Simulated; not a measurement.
# IHCl2, a composed functional: a self-consistent calculation at fixed positions

Program: an electronic-structure code (development build), plane waves with its own PAW datasets. The system is an isolated atom, molecule or cluster in a periodic box.

## Input

Lengths are in Å, energies in eV and positions fractional. Keys for the starting density, mixing and convergence are left out.

```yaml
crystal:
  lattice:
    - [10.04359, 0.0, 0.0]
    - [0.0, 13.089914, 0.0]
    - [0.0, 0.0, 12.114485]
  atoms:
    - { symbol: I, position: [0.457293504, 0.531148841, 0.509390856] }
    - { symbol: H, position: [0.542706496, 0.549783994, 0.620877941] }
    - { symbol: Cl, position: [0.533302702, 0.350870801, 0.437063689] }
    - { symbol: Cl, position: [0.52268801, 0.649129199, 0.379122059] }
kpoints:
  mp_grid: { grid: [1, 1, 1], shift: [0.0, 0.0, 0.0] }
magnetization:
  spin_polarized: false
scf:
  occupations: { method: fermi_dirac }
  lower_state_search: "off"
hamiltonian:
  pseudopotentials: { kind: paw }
  xc: { exchange: r2scan, correlation: pbesol }
basis:
  ecutwfc: 500
```

## Result

- Free energy: -9724.2983 eV per cell, -2431.0746 eV per atom (its zero depends on the PAW datasets)
- Energy extrapolated to zero smearing: -9724.2493 eV per cell
- Valence electrons: 32
- k-points at the start of the run: 1
- Spin: not polarised

Electrons near each atom are the smooth valence density's integral over a sphere (radii in Å: I 1.40, H 0.66, Cl 1.28). The spheres may overlap, only waves up to 11 Å⁻¹ are summed, and the values aren't ionic charges.

| Atom | Electrons |
|---|---|
| I 1 | 15.12 |
| H 2 | 0.67 |
| Cl 3 | 6.17 |
| Cl 4 | 6.23 |

Long-wave Fourier components of the smooth valence density, as its integral over the cell times exp(-iG·r), in electrons:

| h k l | d, Å | Re | Im |
|---|---|---|---|
| 0 1 0 | 13.090 | -24.8 | 3.19 |
| 0 0 1 | 12.114 | -28.1 | -5.83 |
| 1 0 0 | 10.044 | -29.3 | -1.58 |
| 0 1 1 | 8.891 | 23.4 | 0.75 |
| 0 1 -1 | 8.891 | 21.1 | -4.76 |
| 1 1 0 | 7.968 | 23.9 | -0.61 |
| 1 -1 0 | 7.968 | 21.6 | 5.37 |
| 1 0 1 | 7.732 | 27.0 | 7.31 |
| 1 0 -1 | 7.732 | 24.5 | -3.47 |
| 1 1 1 | 6.657 | -23.5 | -3.12 |
| 1 1 -1 | 6.657 | -19.8 | 1.79 |
| 1 -1 1 | 6.657 | -18.9 | -7.09 |
| 1 -1 -1 | 6.657 | -19.5 | -1.79 |
| 0 2 0 | 6.545 | 10.5 | -5.92 |

This state isn't known to be the ground state.
